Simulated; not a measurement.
# Si2TmFe2, LDA: a self-consistent calculation at fixed positions

Program: an electronic-structure code (development build), plane waves with its own PAW datasets. The cell is a known structure type with other elements put in, at an estimated volume. It was generated, and needn't be a real material.

## Input

Lengths are in Å, energies in eV and positions fractional. Keys for the starting density, mixing and convergence are left out.

```yaml
crystal:
  lattice:
    - [0.0, 3.844065, 0.0]
    - [3.844065, 0.0, 0.0]
    - [1.922032, 1.922032, -5.095164]
  atoms:
    - { symbol: Si, position: [0.375, 0.375, 0.25] }
    - { symbol: Si, position: [0.625, 0.625, 0.75] }
    - { symbol: Tm, position: [0.0, 0.0, 0.0] }
    - { symbol: Fe, position: [0.75, 0.25, 0.5] }
    - { symbol: Fe, position: [0.25, 0.75, 0.5] }
kpoints:
  mp_grid: { grid: [5, 5, 4], shift: [0.5, 0.5, 0.5] }
magnetization:
  spin_polarized: false
scf:
  occupations: { method: fermi_dirac }
  lower_state_search: "off"
hamiltonian:
  pseudopotentials: { kind: paw }
  xc: lda
basis:
  ecutwfc: 420
```

## Result

- Free energy: -22742.7006 eV per cell, -4548.5401 eV per atom (its zero depends on the PAW datasets)
- Energy extrapolated to zero smearing: -22742.4398 eV per cell
- Valence electrons: 63
- k-points at the start of the run: 30
- Spin: not polarised

Electrons near each atom are the smooth valence density's integral over a sphere (radii in Å: Si 1.40, Tm 1.40, Fe 1.40). The spheres may overlap, only waves up to 11 Å⁻¹ are summed, and the values aren't ionic charges.

| Atom | Electrons |
|---|---|
| Si 1 | 3.85 |
| Si 2 | 3.85 |
| Tm 3 | 20.97 |
| Fe 4 | 16.15 |
| Fe 5 | 16.15 |

Long-wave Fourier components of the smooth valence density, as its integral over the cell times exp(-iG·r), in electrons:

| h k l | d, Å | Re | Im |
|---|---|---|---|
| 0 0 1 | 5.095 | -8.64 | 0.00 |
| 0 1 0 | 3.597 | 15.0 | 0.00 |
| 0 1 1 | 3.597 | 15.0 | 0.00 |
| 1 0 0 | 3.597 | 15.0 | 0.00 |
| 1 0 1 | 3.597 | 15.0 | 0.00 |
| 1 1 1 | 2.718 | -5.15 | 0.00 |
| 1 -1 0 | 2.718 | -5.15 | 0.00 |
| 0 0 2 | 2.548 | 33.4 | 0.00 |
| 0 1 2 | 2.545 | 15.1 | 0.00 |
| 0 1 -1 | 2.545 | 15.1 | 0.00 |
| 1 0 2 | 2.545 | 15.1 | 0.00 |
| 1 0 -1 | 2.545 | 15.1 | 0.00 |
| 1 1 0 | 2.398 | 33.2 | 0.00 |
| 1 1 2 | 2.398 | 33.2 | 0.00 |

This state isn't known to be the ground state.
